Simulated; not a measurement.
# N2SiB6, PBE: a self-consistent calculation at fixed positions

Program: an electronic-structure code (development build), plane waves with its own PAW datasets. The cell is a known structure type with other elements put in, at an estimated volume. It was generated, and needn't be a real material.

## Input

Lengths are in Å, energies in eV and positions fractional. Keys for the starting density, mixing and convergence are left out.

```yaml
crystal:
  lattice:
    - [2.609634, 4.520017, 0.0]
    - [-2.609634, 4.520017, 0.0]
    - [0.0, 0.0, 4.327733]
  atoms:
    - { symbol: "N", position: [0.33333, 0.33334, 0.33] }
    - { symbol: "N", position: [0.66667, 0.66666, 0.67] }
    - { symbol: Si, position: [0.0, 0.0, 0.0] }
    - { symbol: B, position: [0.139, 0.722, 0.799] }
    - { symbol: B, position: [0.139, 0.139, 0.799] }
    - { symbol: B, position: [0.722, 0.139, 0.799] }
    - { symbol: B, position: [0.861, 0.278, 0.201] }
    - { symbol: B, position: [0.278, 0.861, 0.201] }
    - { symbol: B, position: [0.861, 0.861, 0.201] }
kpoints:
  mp_grid: { grid: [4, 4, 4], shift: [0.0, 0.0, 0.5] }
magnetization:
  spin_polarized: false
scf:
  occupations: { method: fermi_dirac }
  lower_state_search: "off"
hamiltonian:
  pseudopotentials: { kind: paw }
  xc: pbe
basis:
  ecutwfc: 420
```

## Result

- Free energy: -2295.1352 eV per cell, -255.0150 eV per atom (its zero depends on the PAW datasets)
- Energy extrapolated to zero smearing: -2295.0635 eV per cell
- Valence electrons: 32
- k-points at the start of the run: 10
- Spin: not polarised

Electrons near each atom are the smooth valence density's integral over a sphere (radii in Å: N 1.02, Si 1.40, B 1.15). The spheres may overlap, only waves up to 11 Å⁻¹ are summed, and the values aren't ionic charges.

| Atom | Electrons |
|---|---|
| N 1 | 4.15 |
| N 2 | 4.15 |
| Si 3 | 8.24 |
| B 4 | 2.82 |
| B 5 | 2.82 |
| B 6 | 2.82 |
| B 7 | 2.82 |
| B 8 | 2.82 |
| B 9 | 2.82 |

Long-wave Fourier components of the smooth valence density, as its integral over the cell times exp(-iG·r), in electrons:

| h k l | d, Å | Re | Im |
|---|---|---|---|
| 0 1 0 | 4.520 | 2.96 | 0.00 |
| 1 0 0 | 4.520 | 2.96 | 0.00 |
| 1 1 0 | 4.520 | 2.96 | 0.00 |
| 0 0 1 | 4.328 | 2.15 | 0.00 |
| 0 1 1 | 3.126 | 0.37 | 0.00 |
| 0 1 -1 | 3.126 | 7.99 | 0.00 |
| 1 0 1 | 3.126 | 0.37 | 0.00 |
| 1 0 -1 | 3.126 | 7.99 | 0.00 |
| 1 1 1 | 3.126 | 7.99 | 0.00 |
| 1 1 -1 | 3.126 | 0.37 | 0.00 |
| 1 2 0 | 2.610 | 5.34 | 0.00 |
| 1 -1 0 | 2.610 | 5.34 | 0.00 |
| 2 1 0 | 2.610 | 5.34 | 0.00 |
| 0 2 0 | 2.260 | -3.35 | 0.00 |

This state isn't known to be the ground state.
